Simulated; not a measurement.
# Be8B2, a composed functional: a self-consistent calculation at fixed positions

Program: an electronic-structure code (development build), plane waves with its own PAW datasets. The cell is a slab in vacuum. It was generated, and needn't be a real material.

## Input

Lengths are in Å, energies in eV and positions fractional. Keys for the starting density, mixing and convergence are left out.

```yaml
crystal:
  lattice:
    - [3.417232, 0.0, 0.0]
    - [-0.063231, -7.164684, 0.0]
    - [0.0, 0.0, 16.382041]
  atoms:
    - { symbol: Be, position: [0.040101, 0.002701, 0.147293] }
    - { symbol: Be, position: [0.518723, 0.976829, 0.06623] }
    - { symbol: Be, position: [0.945686, 0.475948, 0.044359] }
    - { symbol: Be, position: [0.470232, 0.534845, 0.145417] }
    - { symbol: B, position: [0.984237, 0.185431, 0.052348] }
    - { symbol: B, position: [0.500108, 0.835915, 0.164216] }
    - { symbol: Be, position: [0.043553, 0.307644, 0.146033] }
    - { symbol: Be, position: [0.549038, 0.296156, 0.061961] }
    - { symbol: Be, position: [0.529725, 0.707392, 0.051382] }
    - { symbol: Be, position: [0.96316, 0.69688, 0.152773] }
kpoints:
  mp_grid: { grid: [5, 3, 1], shift: [0.0, 0.0, 0.0] }
magnetization:
  spin_polarized: false
scf:
  occupations: { method: fermi_dirac }
  lower_state_search: "off"
hamiltonian:
  pseudopotentials: { kind: paw }
  xc: { exchange: { b88: 0.27, pbe: 0.73 }, correlation: lyp }
basis:
  ecutwfc: 420
```

## Result

- Free energy: -1046.5173 eV per cell, -104.6517 eV per atom (its zero depends on the PAW datasets)
- Energy extrapolated to zero smearing: -1046.4640 eV per cell
- Valence electrons: 22
- k-points at the start of the run: 8
- Spin: not polarised

Electrons near each atom are the smooth valence density's integral over a sphere (radii in Å: Be 1.31, B 1.15). The spheres may overlap, only waves up to 11 Å⁻¹ are summed, and the values aren't ionic charges.

| Atom | Electrons |
|---|---|
| Be 1 | 2.12 |
| Be 2 | 2.17 |
| Be 3 | 2.07 |
| Be 4 | 2.21 |
| B 5 | 2.98 |
| B 6 | 2.86 |
| Be 7 | 2.22 |
| Be 8 | 2.58 |
| Be 9 | 2.04 |
| Be 10 | 2.27 |

Long-wave Fourier components of the smooth valence density, as its integral over the cell times exp(-iG·r), in electrons:

| h k l | d, Å | Re | Im |
|---|---|---|---|
| 0 0 1 | 16.382 | 16.0 | -12.2 |
| 0 0 2 | 8.191 | 4.09 | -14.9 |
| 0 1 0 | 7.165 | 0.46 | 0.19 |
| 0 1 1 | 6.564 | 1.59 | -1.49 |
| 0 1 -1 | 6.564 | -1.25 | -0.45 |
| 0 0 3 | 5.461 | -3.63 | -8.95 |
| 0 1 2 | 5.393 | 0.26 | -3.44 |
| 0 1 -2 | 5.393 | -1.00 | -2.40 |
| 0 1 3 | 4.343 | -2.28 | -3.19 |
| 0 1 -3 | 4.343 | 1.15 | -3.02 |
| 0 0 4 | 4.096 | -3.82 | -2.27 |
| 0 2 0 | 3.582 | -1.60 | 0.53 |
| 0 1 4 | 3.556 | -3.45 | -0.95 |
| 0 1 -4 | 3.556 | 2.90 | -1.46 |

This state isn't known to be the ground state.
